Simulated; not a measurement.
# Au2Tl4FeSe2O8, PBE: a self-consistent calculation at fixed positions

Program: an electronic-structure code (development build), plane waves with its own PAW datasets. The cell is a stack of two films. It was generated, and needn't be a real material.

## Input

Lengths are in Å, energies in eV and positions fractional. Keys for the starting density, mixing and convergence are left out.

```yaml
crystal:
  lattice:
    - [5.614087, -0.266634, -0.117003]
    - [-1.527687, 5.585288, 0.185394]
    - [-0.179076, 0.24976, 8.585178]
  atoms:
    - { symbol: Au, position: [0.331303, 0.199185, 0.143241] }
    - { symbol: Au, position: [0.516671, 0.012652, 0.427346] }
    - { symbol: Tl, position: [0.986782, 0.871185, 0.380979] }
    - { symbol: Tl, position: [0.472948, 0.732767, 0.092776] }
    - { symbol: Tl, position: [0.859363, 0.34378, 0.197009] }
    - { symbol: Tl, position: [0.367842, 0.478481, 0.482933] }
    - { symbol: Fe, position: [0.070013, 0.504122, 0.886089] }
    - { symbol: Se, position: [0.664319, 0.914354, 0.848524] }
    - { symbol: Se, position: [0.471803, 0.100196, 0.928521] }
    - { symbol: O, position: [0.755781, 0.192655, 0.886238] }
    - { symbol: O, position: [0.384832, 0.825444, 0.88881] }
    - { symbol: O, position: [0.683564, 0.886556, 0.687816] }
    - { symbol: O, position: [0.828053, 0.753618, 0.923163] }
    - { symbol: O, position: [0.31438, 0.26508, 0.854299] }
    - { symbol: O, position: [0.24507, 0.334366, 0.732612] }
    - { symbol: O, position: [0.048091, 0.534694, 0.67699] }
    - { symbol: O, position: [0.890304, 0.689985, 0.744111] }
kpoints:
  mp_grid: { grid: [4, 3, 2], shift: [0.0, 0.0, 0.0] }
magnetization:
  spin_polarized: false
scf:
  occupations: { method: fermi_dirac }
  lower_state_search: "off"
hamiltonian:
  pseudopotentials: { kind: paw }
  xc: pbe
basis:
  ecutwfc: 420
```

## Result

- Free energy: -91981.6321 eV per cell, -5410.6842 eV per atom (its zero depends on the PAW datasets)
- Energy extrapolated to zero smearing: -91981.5038 eV per cell
- Valence electrons: 186
- k-points at the start of the run: 14
- Spin: not polarised

Electrons near each atom are the smooth valence density's integral over a sphere (radii in Å: Au 1.40, Tl 1.40, Fe 1.40, Se 1.40, O 0.95). The spheres may overlap, only waves up to 11 Å⁻¹ are summed, and the values aren't ionic charges.

| Atom | Electrons |
|---|---|
| Au 1 | 18.11 |
| Au 2 | 17.77 |
| Tl 3 | 11.24 |
| Tl 4 | 11.92 |
| Tl 5 | 11.30 |
| Tl 6 | 11.23 |
| Fe 7 | 16.23 |
| Se 8 | 21.73 |
| Se 9 | 19.96 |
| O 10 | 6.28 |
| O 11 | 6.51 |
| O 12 | 6.26 |
| O 13 | 5.91 |
| O 14 | 6.55 |
| O 15 | 6.27 |
| O 16 | 5.61 |
| O 17 | 5.60 |

Long-wave Fourier components of the smooth valence density, as its integral over the cell times exp(-iG·r), in electrons:

| h k l | d, Å | Re | Im |
|---|---|---|---|
| 0 0 1 | 8.570 | 33.7 | 16.5 |
| 0 1 0 | 5.500 | 18.0 | -4.52 |
| 1 0 0 | 5.344 | -27.9 | -6.44 |
| 0 1 1 | 4.749 | -13.6 | -16.1 |
| 1 -1 0 | 4.606 | -19.9 | 11.8 |
| 1 0 -1 | 4.584 | 1.85 | -7.55 |
| 0 1 -1 | 4.517 | 15.8 | -2.62 |
| 1 0 1 | 4.486 | -16.0 | 6.90 |
| 0 0 2 | 4.285 | 3.87 | 39.1 |
| 1 -1 -1 | 4.175 | 6.54 | 7.48 |
| 1 -1 1 | 3.949 | -30.0 | -6.84 |
| 0 1 2 | 3.474 | -2.03 | 27.8 |
| 1 0 -2 | 3.383 | -14.1 | -6.95 |
| 1 1 0 | 3.352 | -61.7 | 28.3 |

This state isn't known to be the ground state.
